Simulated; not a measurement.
# ClGaMn3, a composed functional: a self-consistent calculation at fixed positions

Program: an electronic-structure code (development build), plane waves with its own PAW datasets. The cell is a known structure type with other elements put in, then strained and with its atoms displaced. It was generated, and needn't be a real material.

## Input

Lengths are in Å, energies in eV and positions fractional. Keys for the starting density, mixing and convergence are left out.

```yaml
crystal:
  lattice:
    - [4.231312, 0.056747, -0.030415]
    - [0.056747, 4.217101, -0.054332]
    - [-0.030415, -0.054332, 4.270898]
  atoms:
    - { symbol: Cl, position: [0.980765, 0.012613, 0.991112] }
    - { symbol: Ga, position: [0.510499, 0.498403, 0.490724] }
    - { symbol: Mn, position: [0.991243, 0.500735, 0.475551], spin: 4.5 }
    - { symbol: Mn, position: [0.479334, 0.021132, 0.492305], spin: -4.5 }
    - { symbol: Mn, position: [0.493343, 0.504858, 0.992604], spin: 4.5 }
kpoints:
  mp_grid: { grid: [3, 3, 3], shift: [0, 0, 0] }
magnetization:
  spin_polarized: true
scf:
  occupations: { method: fermi_dirac }
hamiltonian:
  pseudopotentials: { kind: paw }
  xc:
    exchange: pbe
    correlation: pbe
    exx: { coeff: 0.3, omega: 0.141 }
basis:
  ecutwfc: 420
```

## Result

The hybrid ran on the mesh above. Its free energy and density were then corrected to a 4×4×4 mesh, by adding the change that a PBE run showed between the two meshes.

- Free energy: -16551.9127 eV per cell, -3310.3825 eV per atom (its zero depends on the PAW datasets)
- Valence electrons: 65
- k-points at the start of the run: 14
- Spin: collinear
- Total spin moment of the cell: about 4.9 μB

Electrons near each atom are the smooth valence density's integral over a sphere (radii in Å: Cl 1.28, Ga 1.40, Mn 1.40). The spheres may overlap, only waves up to 11 Å⁻¹ are summed, and the values aren't ionic charges. The spin moments are the program's own, from other spheres that don't overlap.

| Atom | Electrons | Spin moment, μB |
|---|---|---|
| Cl 1 | 6.25 | 0.12 |
| Ga 2 | 14.27 | 0.02 |
| Mn 3 | 14.61 | 3.75 |
| Mn 4 | 14.65 | -3.60 |
| Mn 5 | 14.54 | 3.86 |

Long-wave Fourier components of the smooth valence density, as its integral over the cell times exp(-iG·r), in electrons:

| h k l | d, Å | Re | Im |
|---|---|---|---|
| 0 0 1 | 4.269 | -18.0 | -2.25 |
| 1 0 0 | 4.230 | -18.1 | -0.08 |
| 0 1 0 | 4.215 | -18.2 | -1.70 |
| 0 1 -1 | 3.038 | 2.58 | 0.11 |
| 1 1 0 | 3.026 | 2.54 | -0.75 |
| 1 0 -1 | 3.026 | 2.51 | 0.98 |
| 1 0 1 | 2.984 | 2.57 | -0.66 |
| 0 1 1 | 2.962 | 2.35 | 2.80 |
| 1 -1 0 | 2.947 | 2.69 | -2.56 |
| 1 1 -1 | 2.502 | 21.9 | -0.85 |
| 1 1 1 | 2.437 | 21.2 | 2.96 |
| 1 -1 1 | 2.434 | 20.6 | 6.48 |
| 1 -1 -1 | 2.416 | 21.0 | 2.72 |
| 0 0 2 | 2.135 | 32.4 | 4.99 |

This state isn't known to be the ground state.
